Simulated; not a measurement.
# Sn4Gd4Ni4, PBE: a self-consistent calculation at fixed positions

Program: an electronic-structure code (development build), plane waves with its own PAW datasets. The cell matches entry 1522797 of the Crystallography Open Database, at 0.998 times its volume per atom.

## Input

Lengths are in Å, energies in eV and positions fractional. Keys for the starting density, mixing and convergence are left out.

```yaml
crystal:
  lattice:
    - [7.231571, 0.0, 0.0]
    - [0.0, 4.476639, 0.0]
    - [0.0, 0.0, 7.677236]
  atoms:
    - { symbol: Sn, position: [0.301, 0.25, 0.41] }
    - { symbol: Sn, position: [0.199, 0.75, 0.91] }
    - { symbol: Sn, position: [0.801, 0.25, 0.09] }
    - { symbol: Sn, position: [0.699, 0.75, 0.59] }
    - { symbol: Gd, position: [0.0, 0.25, 0.7] }
    - { symbol: Gd, position: [0.5, 0.75, 0.2] }
    - { symbol: Gd, position: [0.5, 0.25, 0.8] }
    - { symbol: Gd, position: [0.0, 0.75, 0.3] }
    - { symbol: Ni, position: [0.199, 0.25, 0.09] }
    - { symbol: Ni, position: [0.301, 0.75, 0.59] }
    - { symbol: Ni, position: [0.699, 0.25, 0.41] }
    - { symbol: Ni, position: [0.801, 0.75, 0.91] }
kpoints:
  mp_grid: { grid: [3, 4, 3], shift: [0.0, 0.0, 0.0] }
magnetization:
  spin_polarized: false
scf:
  occupations: { method: fermi_dirac }
  lower_state_search: "off"
hamiltonian:
  pseudopotentials: { kind: paw }
  xc: pbe
basis:
  ecutwfc: 420
```

## Result

- Free energy: -84764.0087 eV per cell, -7063.6674 eV per atom (its zero depends on the PAW datasets)
- Energy extrapolated to zero smearing: -84762.3056 eV per cell
- Valence electrons: 200
- k-points at the start of the run: 12
- Spin: not polarised

Electrons near each atom are the smooth valence density's integral over a sphere (radii in Å: Sn 1.40, Gd 1.40, Ni 1.38). The spheres may overlap, only waves up to 11 Å⁻¹ are summed, and the values aren't ionic charges.

| Atom | Electrons |
|---|---|
| Sn 1 | 12.49 |
| Sn 2 | 12.49 |
| Sn 3 | 12.49 |
| Sn 4 | 12.49 |
| Gd 5 | 15.90 |
| Gd 6 | 15.90 |
| Gd 7 | 15.90 |
| Gd 8 | 15.90 |
| Ni 9 | 17.60 |
| Ni 10 | 17.60 |
| Ni 11 | 17.60 |
| Ni 12 | 17.60 |

Long-wave Fourier components of the smooth valence density, as its integral over the cell times exp(-iG·r), in electrons:

| h k l | d, Å | Re | Im |
|---|---|---|---|
| 1 0 1 | 5.264 | 11.4 | 0.00 |
| 1 0 -1 | 5.264 | 11.4 | 0.00 |
| 0 1 1 | 3.867 | -5.50 | 0.00 |
| 0 1 -1 | 3.867 | 5.50 | 0.00 |
| 0 0 2 | 3.839 | 1.60 | 0.00 |
| 2 0 0 | 3.616 | -29.3 | 0.00 |
| 1 1 1 | 3.410 | -17.2 | 0.00 |
| 1 1 -1 | 3.410 | -17.2 | 0.00 |
| 1 -1 1 | 3.410 | 17.2 | 0.00 |
| 1 -1 -1 | 3.410 | 17.2 | 0.00 |
| 1 0 2 | 3.391 | -18.5 | 0.00 |
| 1 0 -2 | 3.391 | 18.5 | 0.00 |
| 2 0 1 | 3.271 | -6.88 | 0.00 |
| 2 0 -1 | 3.271 | 6.88 | 0.00 |

This state isn't known to be the ground state.
